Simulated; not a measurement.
# P2Co2Nb8, a composed functional: a self-consistent calculation at fixed positions

Program: an electronic-structure code (development build), plane waves with its own PAW datasets. The cell is strained, with displaced atoms. It was generated, and needn't be a real material.

## Input

Lengths are in Å, energies in eV and positions fractional. Keys for the starting density, mixing and convergence are left out.

```yaml
crystal:
  lattice:
    - [6.311731, -0.023895, -0.001957]
    - [-0.023895, 6.277745, 0.080733]
    - [-0.001598, 0.065927, 4.736575]
  atoms:
    - { symbol: P, position: [0.513725, 0.49436, 0.245136] }
    - { symbol: P, position: [0.497121, 0.49942, 0.766992] }
    - { symbol: Co, position: [0.999731, 0.991883, 0.275163] }
    - { symbol: Co, position: [0.023866, 0.999889, 0.770198] }
    - { symbol: Nb, position: [0.170522, 0.673852, 0.002943] }
    - { symbol: Nb, position: [0.321356, 0.13854, 0.978686] }
    - { symbol: Nb, position: [0.838868, 0.339822, 0.012093] }
    - { symbol: Nb, position: [0.656326, 0.836081, 0.992279] }
    - { symbol: Nb, position: [0.144518, 0.313056, 0.515274] }
    - { symbol: Nb, position: [0.353981, 0.841976, 0.481016] }
    - { symbol: Nb, position: [0.837436, 0.640482, 0.485711] }
    - { symbol: Nb, position: [0.64742, 0.177904, 0.517968] }
kpoints:
  mp_grid: { grid: [3, 3, 4], shift: [0.5, 0.5, 0.0] }
magnetization:
  spin_polarized: false
scf:
  occupations: { method: fermi_dirac }
  lower_state_search: "off"
hamiltonian:
  pseudopotentials: { kind: paw }
  xc: { exchange: rpbe, correlation: lda }
basis:
  ecutwfc: 420
```

## Result

- Free energy: -48707.6000 eV per cell, -4058.9667 eV per atom (its zero depends on the PAW datasets)
- Energy extrapolated to zero smearing: -48707.4194 eV per cell
- Valence electrons: 148
- k-points at the start of the run: 19
- Spin: not polarised

Electrons near each atom are the smooth valence density's integral over a sphere (radii in Å: P 1.39, Co 1.39, Nb 1.40). The spheres may overlap, only waves up to 11 Å⁻¹ are summed, and the values aren't ionic charges.

| Atom | Electrons |
|---|---|
| P 1 | 5.33 |
| P 2 | 5.29 |
| Co 3 | 17.24 |
| Co 4 | 17.45 |
| Nb 5 | 11.51 |
| Nb 6 | 11.63 |
| Nb 7 | 11.51 |
| Nb 8 | 11.48 |
| Nb 9 | 11.55 |
| Nb 10 | 11.54 |
| Nb 11 | 11.50 |
| Nb 12 | 11.54 |

Long-wave Fourier components of the smooth valence density, as its integral over the cell times exp(-iG·r), in electrons:

| h k l | d, Å | Re | Im |
|---|---|---|---|
| 1 0 0 | 6.312 | 23.0 | -2.36 |
| 0 1 0 | 6.276 | 25.1 | -0.18 |
| 0 0 1 | 4.735 | 0.07 | 0.90 |
| 1 -1 0 | 4.467 | 13.4 | -5.45 |
| 1 1 0 | 4.434 | 15.2 | -9.39 |
| 0 1 1 | 3.830 | 4.74 | 4.49 |
| 1 0 -1 | 3.789 | -3.25 | -0.59 |
| 1 0 1 | 3.787 | 3.20 | -2.81 |
| 0 1 -1 | 3.732 | -2.88 | 1.42 |
| 1 -1 -1 | 3.281 | -0.78 | -0.35 |
| 1 1 1 | 3.267 | 2.19 | -1.41 |
| 1 -1 1 | 3.218 | 0.38 | 2.42 |
| 1 1 -1 | 3.207 | 0.44 | 1.96 |
| 2 0 0 | 3.156 | 6.04 | -5.27 |

This state isn't known to be the ground state.
